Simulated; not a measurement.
# Fe4C4O12, PBE +U: a self-consistent calculation at fixed positions

Program: an electronic-structure code (development build), plane waves with its own PAW datasets. The cell matches entry 5000036 of the Crystallography Open Database, at 1.018 times its volume per atom.

## Input

Lengths are in Å, energies in eV and positions fractional. Keys for the starting density, mixing and convergence are left out.

```yaml
crystal:
  lattice:
    - [2.3600174, -1.36255843, 10.31520163]
    - [-2.3600174, 1.36255843, 5.15760081]
    - [2.3600174, 4.08767529, 0.0]
  atoms:
    - { symbol: Fe, position: [0.0, 0.0, 0.0], spin: 4.0 }
    - { symbol: Fe, position: [0.5, 0.0, 0.5], spin: 4.0 }
    - { symbol: Fe, position: [0.0, 0.5, 0.5], spin: 4.0 }
    - { symbol: Fe, position: [0.5, 0.5, 0.0], spin: 4.0 }
    - { symbol: C, position: [0.25, 0.25, 0.0] }
    - { symbol: C, position: [0.75, 0.25, 0.5] }
    - { symbol: C, position: [0.25, 0.75, 0.5] }
    - { symbol: C, position: [0.75, 0.75, 0.0] }
    - { symbol: O, position: [0.387135, 0.97573, 0.137135] }
    - { symbol: O, position: [0.887135, 0.97573, 0.637135] }
    - { symbol: O, position: [0.112865, 0.52427, 0.137135] }
    - { symbol: O, position: [0.612865, 0.52427, 0.637135] }
    - { symbol: O, position: [0.25, 0.25, 0.72573] }
    - { symbol: O, position: [0.75, 0.25, 0.22573] }
    - { symbol: O, position: [0.112865, 0.02427, 0.362865] }
    - { symbol: O, position: [0.612865, 0.02427, 0.862865] }
    - { symbol: O, position: [0.387135, 0.47573, 0.362865] }
    - { symbol: O, position: [0.887135, 0.47573, 0.862865] }
    - { symbol: O, position: [0.25, 0.75, 0.77427] }
    - { symbol: O, position: [0.75, 0.75, 0.27427] }
kpoints:
  mp_grid: { grid: [3, 5, 4], shift: [0.0, 0.0, 0.0] }
magnetization:
  spin_polarized: true
scf:
  occupations: { method: fermi_dirac }
  lower_state_search: full
hamiltonian:
  pseudopotentials: { kind: paw }
  xc: pbe
  hubbard:
    projectors: all-electron-ortho-atomic
    sites: [{ species: Fe, l: d, u_eff: 1.9 }]
basis:
  ecutwfc: 420
```

## Result

- Free energy: -25727.4281 eV per cell, -1286.3714 eV per atom (its zero depends on the PAW datasets)
- Energy extrapolated to zero smearing: -25727.4279 eV per cell
- Valence electrons: 152
- k-points at the start of the run: 31 (the crystal's symmetry wasn't imposed)
- Spin: collinear
- Total spin moment of the cell: about 0.0 μB

Electrons near each atom are the smooth valence density's integral over a sphere (radii in Å: Fe 1.40, C 1.06, O 0.95). The spheres may overlap, only waves up to 11 Å⁻¹ are summed, and the values aren't ionic charges. The spin moments are the program's own, from other spheres that don't overlap.

| Atom | Electrons | Spin moment, μB |
|---|---|---|
| Fe 1 | 15.23 | -3.44 |
| Fe 2 | 15.23 | -3.44 |
| Fe 3 | 15.23 | 3.44 |
| Fe 4 | 15.23 | 3.44 |
| C 5 | 5.86 | 0.00 |
| C 6 | 5.86 | 0.00 |
| C 7 | 5.86 | 0.00 |
| C 8 | 5.86 | 0.00 |
| O 9 | 5.96 | 0.00 |
| O 10 | 5.96 | 0.00 |
| O 11 | 5.96 | 0.00 |
| O 12 | 5.96 | 0.00 |
| O 13 | 5.96 | 0.00 |
| O 14 | 5.96 | 0.00 |
| O 15 | 5.96 | 0.00 |
| O 16 | 5.96 | 0.00 |
| O 17 | 5.96 | 0.00 |
| O 18 | 5.96 | 0.00 |
| O 19 | 5.96 | 0.00 |
| O 20 | 5.96 | 0.00 |

Long-wave Fourier components of the smooth valence density, as its integral over the cell times exp(-iG·r), in electrons:

| h k l | d, Å | Re | Im |
|---|---|---|---|
| 1 1 1 | 3.614 | 26.1 | 0.00 |
| 2 0 0 | 3.614 | 26.2 | 0.00 |
| 1 1 -1 | 3.614 | 26.1 | 0.00 |
| 2 1 1 | 3.482 | -0.03 | 0.00 |
| 2 1 -1 | 3.482 | -0.03 | 0.00 |
| 0 1 1 | 3.030 | -0.04 | 0.00 |
| 0 1 -1 | 3.030 | -0.04 | 0.00 |
| 3 2 0 | 2.894 | -0.11 | 0.00 |
| 2 0 -1 | 2.870 | -0.08 | 0.00 |
| 2 0 1 | 2.870 | 0.08 | 0.00 |
| 3 1 -1 | 2.810 | 62.9 | 0.00 |
| 3 1 1 | 2.810 | 62.9 | 0.00 |
| 2 2 0 | 2.810 | 62.7 | 0.00 |
| 4 2 0 | 2.579 | -13.2 | 0.00 |

This state isn't known to be the ground state.
